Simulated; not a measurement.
# OsCl2O2H4, PBE: a self-consistent calculation at fixed positions

Program: an electronic-structure code (development build), plane waves with its own PAW datasets. The cell is a known structure type with other elements put in, then strained and with its atoms displaced. It was generated, and needn't be a real material.

## Input

Lengths are in Å, energies in eV and positions fractional. Keys for the starting density, mixing and convergence are left out.

```yaml
crystal:
  lattice:
    - [3.705058, 4.279046, 0.050284]
    - [3.541246, -4.139641, -0.042194]
    - [0.464701, -0.029231, -3.575712]
  atoms:
    - { symbol: Os, position: [0.999491, 0.998433, 0.003436] }
    - { symbol: Cl, position: [0.235692, 0.238783, 0.443494] }
    - { symbol: Cl, position: [0.764549, 0.763591, 0.562093] }
    - { symbol: O, position: [0.236749, 0.768538, 0.992658] }
    - { symbol: O, position: [0.765397, 0.231407, 0.994875] }
    - { symbol: H, position: [0.374963, 0.761638, 0.815023] }
    - { symbol: H, position: [0.241076, 0.625266, 0.177935] }
    - { symbol: H, position: [0.622209, 0.238131, 0.181475] }
    - { symbol: H, position: [0.762684, 0.381756, 0.817595] }
kpoints:
  mp_grid: { grid: [3, 4, 5], shift: [0.5, 0.5, 0.0] }
magnetization:
  spin_polarized: true
  magnetic_field: -14.0
scf:
  occupations: { method: fermi_dirac }
hamiltonian:
  pseudopotentials: { kind: paw }
  xc: pbe
basis:
  ecutwfc: 420
```

## Result

- Free energy: -14741.2919 eV per cell, -1637.9213 eV per atom (its zero depends on the PAW datasets)
- Energy extrapolated to zero smearing: -14741.2730 eV per cell
- Valence electrons: 46
- k-points at the start of the run: 30
- Spin: collinear, with every site's spin moment under 0.01 μB

Electrons near each atom are the smooth valence density's integral over a sphere (radii in Å: Os 1.40, Cl 1.28, O 0.95, H 0.66). The spheres may overlap, only waves up to 11 Å⁻¹ are summed, and the values aren't ionic charges.

| Atom | Electrons |
|---|---|
| Os 1 | 15.07 |
| Cl 2 | 6.27 |
| Cl 3 | 6.28 |
| O 4 | 6.06 |
| O 5 | 6.02 |
| H 6 | 1.00 |
| H 7 | 1.01 |
| H 8 | 0.91 |
| H 9 | 0.99 |

Long-wave Fourier components of the smooth valence density, as its integral over the cell times exp(-iG·r), in electrons:

| h k l | d, Å | Re | Im |
|---|---|---|---|
| 1 0 0 | 5.577 | 14.5 | 0.03 |
| 0 1 0 | 5.355 | 14.4 | 0.14 |
| 1 -1 0 | 4.206 | 9.40 | 0.03 |
| 1 1 0 | 3.591 | 13.3 | 0.14 |
| 0 0 1 | 3.576 | 13.4 | 0.31 |
| 0 1 1 | 3.136 | 6.70 | 0.00 |
| 1 0 1 | 3.134 | 6.51 | -0.09 |
| 1 0 -1 | 2.900 | 11.4 | 0.19 |
| 0 1 -1 | 2.834 | 11.5 | 0.28 |
| 2 0 0 | 2.788 | -6.95 | 0.20 |
| 1 -1 -1 | 2.754 | -6.32 | 0.38 |
| 1 1 1 | 2.714 | 23.2 | 0.07 |
| 1 -1 1 | 2.696 | -6.09 | -0.45 |
| 0 2 0 | 2.677 | -6.56 | 0.24 |

This state isn't known to be the ground state.
